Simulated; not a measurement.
# F6NdCs2Li, r2SCAN +U: a self-consistent calculation at fixed positions

Program: an electronic-structure code (development build), plane waves with its own PAW datasets. The cell is a known structure type with other elements put in, at an estimated volume. It was generated, and needn't be a real material.

## Input

Lengths are in Å, energies in eV and positions fractional. Keys for the starting density, mixing and convergence are left out.

```yaml
crystal:
  lattice:
    - [0.0, 4.55764508, 4.55764508]
    - [4.55764508, 0.0, 4.55764508]
    - [4.55764508, 4.55764508, 0.0]
  atoms:
    - { symbol: F, position: [0.75, 0.25, 0.25] }
    - { symbol: F, position: [0.25, 0.75, 0.25] }
    - { symbol: F, position: [0.25, 0.75, 0.75] }
    - { symbol: F, position: [0.75, 0.25, 0.75] }
    - { symbol: F, position: [0.25, 0.25, 0.75] }
    - { symbol: F, position: [0.75, 0.75, 0.25] }
    - { symbol: Nd, position: [0.0, 0.0, 0.0] }
    - { symbol: Cs, position: [0.25, 0.25, 0.25] }
    - { symbol: Cs, position: [0.75, 0.75, 0.75] }
    - { symbol: Li, position: [0.5, 0.5, 0.5] }
kpoints:
  mp_grid: { grid: [4, 4, 4], shift: [0.0, 0.0, 0.0] }
magnetization:
  spin_polarized: true
scf:
  occupations: { method: gaussian, width: 0.2884 }
hamiltonian:
  pseudopotentials: { kind: paw }
  xc: r2scan
  hubbard:
    projectors: all-electron-ortho-atomic
    sites: [{ species: Nd, l: f, u: 5.99, j: 0.87 }]
basis:
  ecutwfc: 500
```

## Result

- Free energy: -23799.3230 eV per cell, -2379.9323 eV per atom (its zero depends on the PAW datasets)
- Energy extrapolated to zero smearing: -23799.3230 eV per cell
- Valence electrons: 77
- k-points at the start of the run: 36 (the crystal's symmetry wasn't imposed)
- Spin: collinear
- Total spin moment of the cell: about 3.0 μB

Electrons near each atom are the smooth valence density's integral over a sphere (radii in Å: F 0.96, Nd 1.40, Cs 1.40, Li 1.40). The spheres may overlap, only waves up to 11 Å⁻¹ are summed, and the values aren't ionic charges. The spin moments are the program's own, from other spheres that don't overlap.

| Atom | Electrons | Spin moment, μB |
|---|---|---|
| F 1 | 6.73 | 0.00 |
| F 2 | 6.73 | 0.00 |
| F 3 | 6.73 | 0.00 |
| F 4 | 6.73 | 0.00 |
| F 5 | 6.73 | 0.00 |
| F 6 | 6.73 | 0.00 |
| Nd 7 | 11.49 | 2.88 |
| Cs 8 | 6.69 | 0.00 |
| Cs 9 | 6.69 | 0.00 |
| Li 10 | 2.50 | 0.00 |

Eigenvalues of the Hubbard occupation matrices (spin up; spin down):

- Nd 7 4f: 0.00 0.02 0.02 0.02 1.00 1.00 1.00; 0.00 0.01 0.01 0.01 0.02 0.02 0.02

Long-wave Fourier components of the smooth valence density, as its integral over the cell times exp(-iG·r), in electrons:

| h k l | d, Å | Re | Im |
|---|---|---|---|
| 0 0 1 | 5.263 | 7.95 | 0.00 |
| 0 1 0 | 5.263 | 7.95 | 0.00 |
| 1 0 0 | 5.263 | 7.95 | 0.00 |
| 1 1 1 | 5.263 | 7.95 | 0.00 |
| 0 1 1 | 4.558 | 13.9 | 0.00 |
| 1 0 1 | 4.558 | 13.9 | 0.00 |
| 1 1 0 | 4.558 | 13.9 | 0.00 |
| 1 2 1 | 3.223 | 4.26 | 0.00 |
| 2 1 1 | 3.223 | 4.26 | 0.00 |
| 0 1 -1 | 3.223 | 4.26 | 0.00 |
| 1 0 -1 | 3.223 | 4.26 | 0.00 |
| 1 1 2 | 3.223 | 4.26 | 0.00 |
| 1 -1 0 | 3.223 | 4.26 | 0.00 |
| 0 1 2 | 2.748 | 4.12 | 0.00 |

This state isn't known to be the ground state. An open f shell has many self-consistent states, and a run often ends in a higher one.
